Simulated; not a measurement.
# Te8Mo4, r2SCAN: a self-consistent calculation at fixed positions

Program: an electronic-structure code (development build), plane waves with its own PAW datasets. The cell is strained, with displaced atoms. It was generated, and needn't be a real material.

## Input

Lengths are in Å, energies in eV and positions fractional. Keys for the starting density, mixing and convergence are left out.

```yaml
crystal:
  lattice:
    - [6.188068, 0.105252, 0.040066]
    - [0.057681, 3.412468, -0.038843]
    - [-0.838039, -0.170573, 13.428037]
  atoms:
    - { symbol: Te, position: [0.577479, 0.772168, 0.353324] }
    - { symbol: Te, position: [0.424021, 0.228768, 0.646106] }
    - { symbol: Te, position: [0.600299, 0.284067, 0.076105] }
    - { symbol: Te, position: [0.374688, 0.82651, 0.900001] }
    - { symbol: Te, position: [0.114887, 0.816708, 0.136807] }
    - { symbol: Te, position: [0.850653, 0.251448, 0.8336] }
    - { symbol: Mo, position: [0.310956, 0.777602, 0.508208] }
    - { symbol: Mo, position: [0.700069, 0.18653, 0.496987] }
    - { symbol: Te, position: [0.051907, 0.23779, 0.387726] }
    - { symbol: Te, position: [0.916146, 0.731744, 0.602699] }
    - { symbol: Mo, position: [0.147955, 0.260966, 0.012579] }
    - { symbol: Mo, position: [0.799208, 0.75988, 0.997302] }
kpoints:
  mp_grid: { grid: [3, 5, 2], shift: [0.5, 0.0, 0.0] }
magnetization:
  spin_polarized: false
scf:
  occupations: { method: fermi_dirac }
  lower_state_search: "off"
hamiltonian:
  pseudopotentials: { kind: paw }
  xc: r2scan
basis:
  ecutwfc: 500
```

## Result

- Free energy: -75826.8447 eV per cell, -6318.9037 eV per atom (its zero depends on the PAW datasets)
- Energy extrapolated to zero smearing: -75826.7906 eV per cell
- Valence electrons: 184
- k-points at the start of the run: 16
- Spin: not polarised

Electrons near each atom are the smooth valence density's integral over a sphere (radii in Å: Te 1.40, Mo 1.40). The spheres may overlap, only waves up to 11 Å⁻¹ are summed, and the values aren't ionic charges.

| Atom | Electrons |
|---|---|
| Te 1 | 14.29 |
| Te 2 | 14.34 |
| Te 3 | 14.56 |
| Te 4 | 14.24 |
| Te 5 | 14.57 |
| Te 6 | 14.12 |
| Mo 7 | 12.83 |
| Mo 8 | 13.06 |
| Te 9 | 14.22 |
| Te 10 | 14.38 |
| Mo 11 | 13.22 |
| Mo 12 | 13.23 |

Long-wave Fourier components of the smooth valence density, as its integral over the cell times exp(-iG·r), in electrons:

| h k l | d, Å | Re | Im |
|---|---|---|---|
| 0 0 1 | 13.431 | 1.18 | 2.48 |
| 0 0 2 | 6.715 | 50.9 | -1.80 |
| 1 0 0 | 6.176 | 0.85 | 5.11 |
| 1 0 -1 | 5.733 | 11.2 | 1.61 |
| 1 0 1 | 5.497 | 3.16 | -4.92 |
| 1 0 -2 | 4.676 | 6.17 | 3.08 |
| 0 0 3 | 4.477 | 8.57 | -6.80 |
| 1 0 2 | 4.426 | -7.09 | -1.36 |
| 1 0 -3 | 3.724 | -12.1 | 6.75 |
| 1 0 3 | 3.533 | -1.81 | -2.49 |
| 0 1 0 | 3.410 | 14.1 | -1.33 |
| 0 0 4 | 3.358 | -29.0 | -15.2 |
| 0 1 -1 | 3.324 | -9.65 | -0.72 |
| 0 1 1 | 3.287 | 6.22 | -2.00 |

This state isn't known to be the ground state.
